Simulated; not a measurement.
# HoK3O8V2, a composed functional: a self-consistent calculation at fixed positions

Program: an electronic-structure code (development build), plane waves with its own PAW datasets. The cell matches entry 4331328 of the Crystallography Open Database, at 1.000 times its volume per atom.

## Input

Lengths are in Å, energies in eV and positions fractional. Keys for the starting density, mixing and convergence are left out.

```yaml
crystal:
  lattice:
    - [5.8495, 0.0, 0.0]
    - [-2.92475, 5.06582, 0.0]
    - [0.0, 0.0, 7.5737]
  atoms:
    - { symbol: Ho, position: [0.0, 0.0, 0.5] }
    - { symbol: K, position: [0.6667, 0.3333, 0.7032] }
    - { symbol: K, position: [0.3333, 0.6667, 0.2968] }
    - { symbol: O, position: [0.6667, 0.3333, 0.0409] }
    - { symbol: O, position: [0.3333, 0.6667, 0.9591] }
    - { symbol: V, position: [0.6667, 0.3333, 0.2531] }
    - { symbol: V, position: [0.3333, 0.6667, 0.7469] }
    - { symbol: K, position: [0.0, 0.0, 0.0] }
    - { symbol: O, position: [0.1732, 0.3463, 0.6717] }
    - { symbol: O, position: [0.6537, 0.8269, 0.6717] }
    - { symbol: O, position: [0.1731, 0.8268, 0.6717] }
    - { symbol: O, position: [0.3463, 0.1732, 0.3283] }
    - { symbol: O, position: [0.8269, 0.6537, 0.3283] }
    - { symbol: O, position: [0.8268, 0.1731, 0.3283] }
kpoints:
  mp_grid: { grid: [4, 4, 3], shift: [0.0, 0.0, 0.5] }
magnetization:
  spin_polarized: false
scf:
  occupations: { method: fermi_dirac }
  lower_state_search: "off"
hamiltonian:
  pseudopotentials: { kind: paw }
  xc: { exchange: { slater: 0.12, rpbe: 0.88 }, correlation: pbe }
basis:
  ecutwfc: 420
```

## Result

- Free energy: -26255.1099 eV per cell, -1875.3650 eV per atom (its zero depends on the PAW datasets)
- Energy extrapolated to zero smearing: -26254.7161 eV per cell
- Valence electrons: 122
- k-points at the start of the run: 17
- Spin: not polarised

Electrons near each atom are the smooth valence density's integral over a sphere (radii in Å: Ho 1.40, K 1.40, O 0.95, V 1.40). The spheres may overlap, only waves up to 11 Å⁻¹ are summed, and the values aren't ionic charges.

| Atom | Electrons |
|---|---|
| Ho 1 | 19.24 |
| K 2 | 7.87 |
| K 3 | 7.87 |
| O 4 | 5.76 |
| O 5 | 5.76 |
| V 6 | 15.23 |
| V 7 | 15.23 |
| K 8 | 7.80 |
| O 9 | 5.76 |
| O 10 | 5.76 |
| O 11 | 5.76 |
| O 12 | 5.76 |
| O 13 | 5.76 |
| O 14 | 5.76 |

Long-wave Fourier components of the smooth valence density, as its integral over the cell times exp(-iG·r), in electrons:

| h k l | d, Å | Re | Im |
|---|---|---|---|
| 0 0 1 | 7.574 | -21.5 | 0.00 |
| 0 1 0 | 5.066 | 5.18 | 0.00 |
| 1 0 0 | 5.066 | 5.18 | 0.00 |
| 1 -1 0 | 5.066 | 5.15 | 0.00 |
| 0 1 1 | 4.211 | -32.4 | 0.00 |
| 0 1 -1 | 4.211 | 3.00 | 0.00 |
| 1 0 1 | 4.211 | 3.00 | 0.00 |
| 1 0 -1 | 4.211 | -32.4 | 0.00 |
| 1 -1 1 | 4.211 | -32.4 | 0.00 |
| 1 -1 -1 | 4.211 | 2.99 | 0.00 |
| 0 0 2 | 3.787 | -15.4 | 0.00 |
| 0 1 2 | 3.033 | 24.3 | 0.00 |
| 0 1 -2 | 3.033 | 26.4 | 0.00 |
| 1 0 2 | 3.033 | 26.4 | 0.00 |

This state isn't known to be the ground state.
